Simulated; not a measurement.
# Au2CuAs2S4, r2SCAN: a self-consistent calculation at fixed positions

Program: an electronic-structure code (development build), plane waves with its own PAW datasets. The cell is a crystal's, with a point defect. It was generated, and needn't be a real material.

## Input

Lengths are in Å, energies in eV and positions fractional. Keys for the starting density, mixing and convergence are left out.

```yaml
crystal:
  lattice:
    - [3.745242, -0.106311, 0.015617]
    - [2.097301, -7.962731, -0.146102]
    - [-0.024331, -0.113465, -6.080187]
  atoms:
    - { symbol: Au, position: [0.238448, 0.632251, 0.733488] }
    - { symbol: Au, position: [0.871978, 0.35503, 0.246323] }
    - { symbol: Cu, position: [0.493368, 0.095693, 0.754299] }
    - { symbol: As, position: [0.276211, 0.540122, 0.129364] }
    - { symbol: As, position: [0.838584, 0.46123, 0.636916] }
    - { symbol: S, position: [0.465734, 0.168539, 0.362466] }
    - { symbol: S, position: [0.635158, 0.845535, 0.853937] }
    - { symbol: S, position: [0.187246, 0.772303, 0.354536] }
    - { symbol: S, position: [0.942939, 0.235467, 0.859042] }
kpoints:
  mp_grid: { grid: [5, 3, 3], shift: [0.0, 0.0, 0.5] }
magnetization:
  spin_polarized: false
scf:
  occupations: { method: fermi_dirac }
  lower_state_search: "off"
hamiltonian:
  pseudopotentials: { kind: paw }
  xc: r2scan
basis:
  ecutwfc: 500
```

## Result

- Free energy: -46309.8950 eV per cell, -5145.5439 eV per atom (its zero depends on the PAW datasets)
- Energy extrapolated to zero smearing: -46309.8244 eV per cell
- Valence electrons: 111
- k-points at the start of the run: 23
- Spin: not polarised

Electrons near each atom are the smooth valence density's integral over a sphere (radii in Å: Au 1.40, Cu 1.40, As 1.40, S 1.32). The spheres may overlap, only waves up to 11 Å⁻¹ are summed, and the values aren't ionic charges.

| Atom | Electrons |
|---|---|
| Au 1 | 18.11 |
| Au 2 | 18.12 |
| Cu 3 | 18.99 |
| As 4 | 14.23 |
| As 5 | 14.39 |
| S 6 | 5.28 |
| S 7 | 5.37 |
| S 8 | 5.15 |
| S 9 | 5.54 |

Long-wave Fourier components of the smooth valence density, as its integral over the cell times exp(-iG·r), in electrons:

| h k l | d, Å | Re | Im |
|---|---|---|---|
| 0 1 0 | 7.896 | -27.7 | -11.2 |
| 0 0 1 | 6.077 | -0.52 | 17.9 |
| 0 1 1 | 4.908 | -7.67 | 14.5 |
| 0 1 -1 | 4.729 | 9.16 | -11.0 |
| 0 2 0 | 3.948 | 11.0 | -14.8 |
| 1 1 0 | 3.687 | -2.09 | 4.31 |
| 1 0 0 | 3.594 | -2.63 | -5.83 |
| 0 2 1 | 3.370 | 29.3 | 5.23 |
| 0 2 -1 | 3.254 | -27.3 | -11.1 |
| 1 1 -1 | 3.153 | 12.5 | 21.7 |
| 1 1 1 | 3.151 | -7.63 | -5.06 |
| 1 2 0 | 3.135 | -37.3 | 23.3 |
| 1 0 -1 | 3.119 | -5.95 | 7.72 |
| 1 0 1 | 3.069 | -0.73 | -22.4 |

This state isn't known to be the ground state.
